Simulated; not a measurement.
# Mo2O4, PBE: a self-consistent calculation at fixed positions

Program: an electronic-structure code (development build), plane waves with its own PAW datasets. The cell is a known structure type with other elements put in, at an estimated volume. It was generated, and needn't be a real material.

## Input

Lengths are in Å, energies in eV and positions fractional. Keys for the starting density, mixing and convergence are left out.

```yaml
crystal:
  lattice:
    - [4.60199283, 0.0, 0.0]
    - [0.0, 4.60199283, 0.0]
    - [0.0, 0.0, 3.0251277]
  atoms:
    - { symbol: Mo, position: [0.0, 0.0, 0.0], spin: 2.0 }
    - { symbol: Mo, position: [0.5, 0.5, 0.5], spin: 2.0 }
    - { symbol: O, position: [0.304, 0.304, 0.0] }
    - { symbol: O, position: [0.696, 0.696, 0.0] }
    - { symbol: O, position: [0.804, 0.196, 0.5] }
    - { symbol: O, position: [0.196, 0.804, 0.5] }
kpoints:
  mp_grid: { grid: [4, 4, 6], shift: [0.5, 0.5, 0.5] }
magnetization:
  spin_polarized: true
scf:
  occupations: { method: gaussian, width: 0.0558 }
  lower_state_search: "off"
hamiltonian:
  pseudopotentials: { kind: paw }
  xc: pbe
basis:
  ecutwfc: 420
```

## Result

- Free energy: -12181.9756 eV per cell, -2030.3293 eV per atom (its zero depends on the PAW datasets)
- Energy extrapolated to zero smearing: -12181.9730 eV per cell
- Valence electrons: 52
- k-points at the start of the run: 9
- Spin: collinear
- Total spin moment of the cell: about -1.3 μB

Electrons near each atom are the smooth valence density's integral over a sphere (radii in Å: Mo 1.40, O 0.95). The spheres may overlap, only waves up to 11 Å⁻¹ are summed, and the values aren't ionic charges. The spin moments are the program's own, from other spheres that don't overlap.

| Atom | Electrons | Spin moment, μB |
|---|---|---|
| Mo 1 | 13.45 | -0.36 |
| Mo 2 | 13.45 | -0.36 |
| O 3 | 5.83 | -0.02 |
| O 4 | 5.83 | -0.02 |
| O 5 | 5.83 | -0.02 |
| O 6 | 5.83 | -0.02 |

Long-wave Fourier components of the smooth valence density, as its integral over the cell times exp(-iG·r), in electrons:

| h k l | d, Å | Re | Im |
|---|---|---|---|
| 1 1 0 | 3.254 | 18.4 | 0.00 |
| 1 -1 0 | 3.254 | 18.4 | 0.00 |
| 0 1 1 | 2.528 | 7.38 | 0.00 |
| 0 1 -1 | 2.528 | 7.38 | 0.00 |
| 1 0 1 | 2.528 | 7.38 | 0.00 |
| 1 0 -1 | 2.528 | 7.38 | 0.00 |
| 0 2 0 | 2.301 | -0.10 | 0.00 |
| 2 0 0 | 2.301 | -0.10 | 0.00 |
| 1 1 1 | 2.216 | -12.3 | 0.00 |
| 1 1 -1 | 2.216 | -12.3 | 0.00 |
| 1 -1 1 | 2.216 | 12.3 | 0.00 |
| 1 -1 -1 | 2.216 | 12.3 | 0.00 |
| 1 2 0 | 2.058 | 7.48 | 0.00 |
| 1 -2 0 | 2.058 | -7.48 | 0.00 |

This state isn't known to be the ground state.
